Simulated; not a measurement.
# Ni10Tb2, PBE: a self-consistent calculation at fixed positions

Program: an electronic-structure code (development build), plane waves with its own PAW datasets. The cell is a slab in vacuum. It was generated, and needn't be a real material.

## Input

Lengths are in Å, energies in eV and positions fractional. Keys for the starting density, mixing and convergence are left out.

```yaml
crystal:
  lattice:
    - [4.826509, 0.0, 0.0]
    - [0.065423, -3.92449, 0.0]
    - [0.0, 0.0, 18.87769]
  atoms:
    - { symbol: Ni, position: [0.476086, 0.491703, 0.046726] }
    - { symbol: Ni, position: [0.942029, 0.565551, 0.266564] }
    - { symbol: Ni, position: [0.163444, 0.507368, 0.14943] }
    - { symbol: Ni, position: [0.719783, 0.495001, 0.363659] }
    - { symbol: Ni, position: [0.694321, 0.526133, 0.151645] }
    - { symbol: Ni, position: [0.150753, 0.581102, 0.384205] }
    - { symbol: Ni, position: [0.954863, 0.021757, 0.184861] }
    - { symbol: Ni, position: [0.468365, 0.9873, 0.401722] }
    - { symbol: Ni, position: [0.409152, 0.008062, 0.090572] }
    - { symbol: Ni, position: [0.950073, 0.034957, 0.339431] }
    - { symbol: Tb, position: [0.93827, 0.007366, 0.033852] }
    - { symbol: Tb, position: [0.410425, 0.019642, 0.2576] }
kpoints:
  mp_grid: { grid: [4, 5, 1], shift: [0.5, 0.5, 0.0] }
magnetization:
  spin_polarized: false
scf:
  occupations: { method: fermi_dirac, width: 0.1003 }
  lower_state_search: "off"
hamiltonian:
  pseudopotentials: { kind: paw }
  xc: pbe
basis:
  ecutwfc: 420
```

## Result

- Free energy: -78271.4968 eV per cell, -6522.6247 eV per atom (its zero depends on the PAW datasets)
- Energy extrapolated to zero smearing: -78270.3543 eV per cell
- Valence electrons: 218
- k-points at the start of the run: 10
- Spin: not polarised

Electrons near each atom are the smooth valence density's integral over a sphere (radii in Å: Ni 1.38, Tb 1.40). The spheres may overlap, only waves up to 11 Å⁻¹ are summed, and the values aren't ionic charges.

| Atom | Electrons |
|---|---|
| Ni 1 | 17.94 |
| Ni 2 | 18.07 |
| Ni 3 | 17.99 |
| Ni 4 | 18.13 |
| Ni 5 | 17.89 |
| Ni 6 | 17.85 |
| Ni 7 | 17.95 |
| Ni 8 | 17.50 |
| Ni 9 | 18.09 |
| Ni 10 | 18.10 |
| Tb 11 | 16.94 |
| Tb 12 | 16.97 |

Long-wave Fourier components of the smooth valence density, as its integral over the cell times exp(-iG·r), in electrons:

| h k l | d, Å | Re | Im |
|---|---|---|---|
| 0 0 1 | 18.878 | 26.5 | -151 |
| 0 0 2 | 9.439 | -21.9 | -6.74 |
| 0 0 3 | 6.293 | 26.4 | -52.4 |
| 1 0 0 | 4.826 | 10.8 | 2.58 |
| 0 0 4 | 4.719 | -44.6 | -16.1 |
| 1 0 1 | 4.676 | -2.08 | -19.7 |
| 1 0 -1 | 4.676 | -10.7 | 14.7 |
| 1 0 2 | 4.297 | -35.8 | -0.52 |
| 1 0 -2 | 4.297 | -22.3 | -16.8 |
| 0 1 0 | 3.925 | 0.18 | 8.10 |
| 0 1 1 | 3.842 | 7.13 | -3.02 |
| 0 1 -1 | 3.842 | -6.22 | -8.87 |
| 1 0 3 | 3.829 | -8.77 | 37.1 |
| 1 0 -3 | 3.829 | 12.0 | -20.7 |

This state isn't known to be the ground state.
